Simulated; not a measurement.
# C6Sc2Ru6, a composed functional: a self-consistent calculation at fixed positions

Program: an electronic-structure code (development build), plane waves with its own PAW datasets. The cell is a known structure type with other elements put in, then strained and with its atoms displaced. It was generated, and needn't be a real material.

## Input

Lengths are in Å, energies in eV and positions fractional. Keys for the starting density, mixing and convergence are left out.

```yaml
crystal:
  lattice:
    - [3.287828, 0.000156, -0.000211]
    - [-1.643779, 2.847479, 8.4e-05]
    - [-0.001054, -0.000124, 16.440976]
  atoms:
    - { symbol: C, position: [0.327274, 0.708117, 0.252134] }
    - { symbol: C, position: [0.634288, 0.306318, 0.746007] }
    - { symbol: C, position: [0.38003, 0.654881, 0.582758] }
    - { symbol: C, position: [0.650494, 0.326648, 0.084924] }
    - { symbol: C, position: [0.302477, 0.610795, 0.91797] }
    - { symbol: C, position: [0.669677, 0.313195, 0.417336] }
    - { symbol: Sc, position: [0.999036, 0.040883, 0.993653] }
    - { symbol: Sc, position: [0.972793, 0.982858, 0.495593] }
    - { symbol: Ru, position: [0.36464, 0.66034, 0.128392] }
    - { symbol: Ru, position: [0.674392, 0.338836, 0.637808] }
    - { symbol: Ru, position: [0.352735, 0.6663, 0.367232] }
    - { symbol: Ru, position: [0.688063, 0.332198, 0.866504] }
    - { symbol: Ru, position: [0.315153, 0.646366, 0.747601] }
    - { symbol: Ru, position: [0.66302, 0.350136, 0.246545] }
kpoints:
  mp_grid: { grid: [6, 6, 2], shift: [0.0, 0.0, 0.0] }
magnetization:
  spin_polarized: false
scf:
  occupations: { method: fermi_dirac }
  lower_state_search: "off"
hamiltonian:
  pseudopotentials: { kind: paw }
  xc: { exchange: r2scan, correlation: pbe }
basis:
  ecutwfc: 500
```

## Result

- Free energy: -41130.4670 eV per cell, -2937.8905 eV per atom (its zero depends on the PAW datasets)
- Energy extrapolated to zero smearing: -41130.3626 eV per cell
- Valence electrons: 142
- k-points at the start of the run: 40
- Spin: not polarised

Electrons near each atom are the smooth valence density's integral over a sphere (radii in Å: C 1.06, Sc 1.40, Ru 1.40). The spheres may overlap, only waves up to 11 Å⁻¹ are summed, and the values aren't ionic charges.

| Atom | Electrons |
|---|---|
| C 1 | 4.64 |
| C 2 | 4.85 |
| C 3 | 3.91 |
| C 4 | 4.02 |
| C 5 | 4.04 |
| C 6 | 3.99 |
| Sc 7 | 10.09 |
| Sc 8 | 10.02 |
| Ru 9 | 15.88 |
| Ru 10 | 16.05 |
| Ru 11 | 15.89 |
| Ru 12 | 15.83 |
| Ru 13 | 16.20 |
| Ru 14 | 16.13 |

Long-wave Fourier components of the smooth valence density, as its integral over the cell times exp(-iG·r), in electrons:

| h k l | d, Å | Re | Im |
|---|---|---|---|
| 0 0 1 | 16.441 | 0.57 | 0.74 |
| 0 0 2 | 8.220 | -15.5 | 0.18 |
| 0 0 3 | 5.480 | 1.31 | -1.76 |
| 0 0 4 | 4.110 | -7.16 | 4.17 |
| 0 0 5 | 3.288 | -2.76 | -1.06 |
| 0 1 0 | 2.848 | -24.5 | -1.78 |
| 1 0 0 | 2.848 | -23.1 | 2.75 |
| 1 -1 0 | 2.847 | -19.0 | 3.81 |
| 1 0 -1 | 2.806 | 7.06 | -4.29 |
| 0 1 -1 | 2.806 | -10.0 | -2.00 |
| 0 1 1 | 2.806 | 8.24 | -3.87 |
| 1 0 1 | 2.806 | -5.84 | 2.59 |
| 1 -1 -1 | 2.806 | -7.17 | 4.28 |
| 1 -1 1 | 2.805 | 6.46 | -1.59 |

This state isn't known to be the ground state.
